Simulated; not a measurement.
# S8Tl4Au2As2, r2SCAN: a self-consistent calculation at fixed positions

Program: an electronic-structure code (development build), plane waves with its own PAW datasets. The cell is a known structure type with other elements put in, then strained and with its atoms displaced. It was generated, and needn't be a real material.

## Input

Lengths are in Å, energies in eV and positions fractional. Keys for the starting density, mixing and convergence are left out.

```yaml
crystal:
  lattice:
    - [6.411082, 0.041472, -0.017812]
    - [0.042821, 6.697127, 0.048054]
    - [-0.636387, 0.062139, 9.250396]
  atoms:
    - { symbol: S, position: [0.883794, 0.492197, 0.227372] }
    - { symbol: S, position: [0.118486, 0.997002, 0.766876] }
    - { symbol: S, position: [0.120365, 0.507298, 0.77067] }
    - { symbol: S, position: [0.889254, 0.010178, 0.226934] }
    - { symbol: Tl, position: [0.426253, 0.245632, 0.152377] }
    - { symbol: Tl, position: [0.575479, 0.74804, 0.846403] }
    - { symbol: S, position: [0.297333, 0.251894, 0.511069] }
    - { symbol: S, position: [0.695741, 0.756183, 0.49115] }
    - { symbol: Au, position: [0.994826, 0.498048, 0.004011] }
    - { symbol: Au, position: [0.997628, 0.001504, 0.00369] }
    - { symbol: As, position: [0.288765, 0.250539, 0.73004] }
    - { symbol: As, position: [0.721498, 0.74562, 0.267996] }
    - { symbol: Tl, position: [0.784553, 0.248865, 0.537744] }
    - { symbol: Tl, position: [0.22202, 0.747403, 0.460526] }
    - { symbol: S, position: [0.563428, 0.241225, 0.851121] }
    - { symbol: S, position: [0.437019, 0.750475, 0.15367] }
kpoints:
  mp_grid: { grid: [3, 3, 2], shift: [0.0, 0.0, 0.0] }
magnetization:
  spin_polarized: false
scf:
  occupations: { method: fermi_dirac }
  lower_state_search: "off"
hamiltonian:
  pseudopotentials: { kind: paw }
  xc: r2scan
total_charge: -1
basis:
  ecutwfc: 500
```

## Result

- Free energy: -89131.9710 eV per cell, -5570.7482 eV per atom (its zero depends on the PAW datasets)
- Energy extrapolated to zero smearing: -89131.9311 eV per cell
- Valence electrons: 169
- k-points at the start of the run: 10
- Spin: not polarised

Electrons near each atom are the smooth valence density's integral over a sphere (radii in Å: S 1.32, Tl 1.40, Au 1.40, As 1.40). The spheres may overlap, only waves up to 11 Å⁻¹ are summed, and the values aren't ionic charges.

| Atom | Electrons |
|---|---|
| S 1 | 5.73 |
| S 2 | 5.59 |
| S 3 | 5.59 |
| S 4 | 5.62 |
| Tl 5 | 11.17 |
| Tl 6 | 11.17 |
| S 7 | 5.53 |
| S 8 | 5.47 |
| Au 9 | 17.98 |
| Au 10 | 17.98 |
| As 11 | 15.35 |
| As 12 | 15.21 |
| Tl 13 | 11.17 |
| Tl 14 | 11.18 |
| S 15 | 5.55 |
| S 16 | 5.52 |

Long-wave Fourier components of the smooth valence density, as its integral over the cell times exp(-iG·r), in electrons:

| h k l | d, Å | Re | Im |
|---|---|---|---|
| 0 0 1 | 9.248 | 21.2 | -0.94 |
| 0 1 0 | 6.696 | 0.10 | -0.59 |
| 1 0 0 | 6.394 | 15.4 | 0.66 |
| 0 1 1 | 5.461 | 21.2 | -0.13 |
| 1 0 -1 | 5.445 | -4.19 | 2.84 |
| 0 1 -1 | 5.387 | -20.7 | -0.64 |
| 1 0 1 | 5.092 | 39.8 | -0.40 |
| 1 1 0 | 4.657 | -18.2 | -0.56 |
| 0 0 2 | 4.624 | 6.62 | -2.11 |
| 1 -1 0 | 4.593 | 17.8 | -0.04 |
| 1 1 -1 | 4.231 | -12.2 | -0.22 |
| 1 -1 -1 | 4.218 | 13.0 | -1.11 |
| 1 1 1 | 4.091 | -7.93 | -0.55 |
| 1 -1 1 | 4.017 | 6.38 | -0.51 |

This state isn't known to be the ground state.
